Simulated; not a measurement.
# Gd3Ag3Ge3, a composed functional: a self-consistent calculation at fixed positions

Program: an electronic-structure code (development build), plane waves with its own PAW datasets. The cell matches entry 1509361 of the Crystallography Open Database, at 1.003 times its volume per atom.

## Input

Lengths are in Å, energies in eV and positions fractional. Keys for the starting density, mixing and convergence are left out.

```yaml
crystal:
  lattice:
    - [7.172088, 0.0, 0.0]
    - [-3.586044, 6.211212, 0.0]
    - [0.0, 0.0, 4.238052]
  atoms:
    - { symbol: Gd, position: [0.41674, 0.0, 0.0] }
    - { symbol: Gd, position: [0.58326, 0.58326, 0.0] }
    - { symbol: Gd, position: [0.0, 0.41674, 0.0] }
    - { symbol: Ag, position: [0.75131, 0.0, 0.5] }
    - { symbol: Ag, position: [0.24869, 0.24869, 0.5] }
    - { symbol: Ag, position: [0.0, 0.75131, 0.5] }
    - { symbol: Ge, position: [0.6667, 0.3333, 0.5] }
    - { symbol: Ge, position: [0.3333, 0.6667, 0.5] }
    - { symbol: Ge, position: [0.0, 0.0, 0.0] }
kpoints:
  mp_grid: { grid: [3, 3, 4], shift: [0.0, 0.0, 0.0] }
magnetization:
  spin_polarized: false
scf:
  occupations: { method: fermi_dirac, width: 0.0491 }
  lower_state_search: standard
hamiltonian:
  pseudopotentials: { kind: paw }
  xc: { exchange: r2scan, correlation: pbesol }
basis:
  ecutwfc: 500
```

## Result

- Free energy: -63816.5396 eV per cell, -7090.7266 eV per atom (its zero depends on the PAW datasets)
- Energy extrapolated to zero smearing: -63816.4841 eV per cell
- Valence electrons: 153
- k-points at the start of the run: 19 (the crystal's symmetry wasn't imposed)
- Spin: not polarised

Electrons near each atom are the smooth valence density's integral over a sphere (radii in Å: Gd 1.40, Ag 1.40, Ge 1.40). The spheres may overlap, only waves up to 11 Å⁻¹ are summed, and the values aren't ionic charges.

| Atom | Electrons |
|---|---|
| Gd 1 | 15.87 |
| Gd 2 | 15.87 |
| Gd 3 | 15.87 |
| Ag 4 | 18.13 |
| Ag 5 | 18.13 |
| Ag 6 | 18.13 |
| Ge 7 | 13.17 |
| Ge 8 | 13.17 |
| Ge 9 | 13.03 |

Long-wave Fourier components of the smooth valence density, as its integral over the cell times exp(-iG·r), in electrons:

| h k l | d, Å | Re | Im |
|---|---|---|---|
| 0 1 0 | 6.211 | 6.02 | 0.00 |
| 1 0 0 | 6.211 | 6.02 | 0.00 |
| 1 -1 0 | 6.211 | 6.01 | 0.00 |
| 0 0 1 | 4.238 | -17.6 | 0.00 |
| 1 1 0 | 3.586 | 3.45 | 5.62 |
| 1 -2 0 | 3.586 | 3.45 | 5.62 |
| 2 -1 0 | 3.586 | 3.45 | -5.62 |
| 0 1 1 | 3.501 | -1.70 | -0.01 |
| 0 1 -1 | 3.501 | -1.71 | 0.01 |
| 1 0 1 | 3.501 | -1.71 | 0.01 |
| 1 0 -1 | 3.501 | -1.70 | -0.01 |
| 1 -1 1 | 3.501 | -1.70 | 0.00 |
| 1 -1 -1 | 3.501 | -1.69 | 0.00 |
| 0 2 0 | 3.106 | 8.56 | 0.00 |

This state isn't known to be the ground state.
